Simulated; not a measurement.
# O6Cu3LuBa2, PBE: a self-consistent calculation at fixed positions

Program: an electronic-structure code (development build), plane waves with its own PAW datasets. The cell is strained, with displaced atoms. It was generated, and needn't be a real material.

## Input

Lengths are in Å, energies in eV and positions fractional. Keys for the starting density, mixing and convergence are left out.

```yaml
crystal:
  lattice:
    - [3.859529, 0.077719, -0.005066]
    - [0.077719, 3.939522, 0.051157]
    - [-0.015622, 0.157752, 11.633276]
  atoms:
    - { symbol: O, position: [0.019068, 0.989606, 0.146593] }
    - { symbol: O, position: [0.03692, 0.009558, 0.838144] }
    - { symbol: Cu, position: [0.012014, 0.985595, 0.367979] }
    - { symbol: Cu, position: [0.015295, 0.984572, 0.636898] }
    - { symbol: Lu, position: [0.457111, 0.483445, 0.490972] }
    - { symbol: Ba, position: [0.521156, 0.51778, 0.194887] }
    - { symbol: Ba, position: [0.497149, 0.51278, 0.810427] }
    - { symbol: Cu, position: [0.044041, 0.008757, 0.998064] }
    - { symbol: O, position: [0.030426, 0.468535, 0.37704] }
    - { symbol: O, position: [0.493096, 0.986358, 0.38336] }
    - { symbol: O, position: [0.000606, 0.520435, 0.599104] }
    - { symbol: O, position: [0.505735, 0.970835, 0.616018] }
kpoints:
  mp_grid: { grid: [5, 5, 2], shift: [0.0, 0.0, 0.0] }
magnetization:
  spin_polarized: false
scf:
  occupations: { method: fermi_dirac }
  lower_state_search: "off"
hamiltonian:
  pseudopotentials: { kind: paw }
  xc: pbe
basis:
  ecutwfc: 420
```

## Result

- Free energy: -49918.3273 eV per cell, -4159.8606 eV per atom (its zero depends on the PAW datasets)
- Energy extrapolated to zero smearing: -49918.2883 eV per cell
- Valence electrons: 138
- k-points at the start of the run: 26
- Spin: not polarised

Electrons near each atom are the smooth valence density's integral over a sphere (radii in Å: O 0.95, Cu 1.40, Lu 1.40, Ba 1.40). The spheres may overlap, only waves up to 11 Å⁻¹ are summed, and the values aren't ionic charges.

| Atom | Electrons |
|---|---|
| O 1 | 5.67 |
| O 2 | 5.63 |
| Cu 3 | 19.18 |
| Cu 4 | 19.06 |
| Lu 5 | 23.12 |
| Ba 6 | 7.39 |
| Ba 7 | 7.38 |
| Cu 8 | 19.29 |
| O 9 | 5.73 |
| O 10 | 5.71 |
| O 11 | 5.68 |
| O 12 | 5.66 |

Long-wave Fourier components of the smooth valence density, as its integral over the cell times exp(-iG·r), in electrons:

| h k l | d, Å | Re | Im |
|---|---|---|---|
| 0 0 1 | 11.630 | -34.9 | -1.24 |
| 0 0 2 | 5.815 | 23.6 | 3.30 |
| 0 1 0 | 3.936 | 28.6 | 2.12 |
| 0 0 3 | 3.877 | 14.8 | -3.73 |
| 1 0 0 | 3.857 | 28.3 | -14.6 |
| 0 1 1 | 3.759 | 15.7 | 1.11 |
| 0 1 -1 | 3.699 | 17.5 | -3.69 |
| 1 0 -1 | 3.665 | 14.7 | 1.26 |
| 1 0 1 | 3.657 | 15.2 | 3.67 |
| 0 1 2 | 3.301 | -1.44 | -5.47 |
| 0 1 -2 | 3.220 | -7.31 | -1.03 |
| 1 0 -2 | 3.220 | -5.57 | -6.34 |
| 1 0 2 | 3.209 | -0.77 | -10.2 |
| 0 0 4 | 2.908 | -19.1 | 2.36 |

This state isn't known to be the ground state.
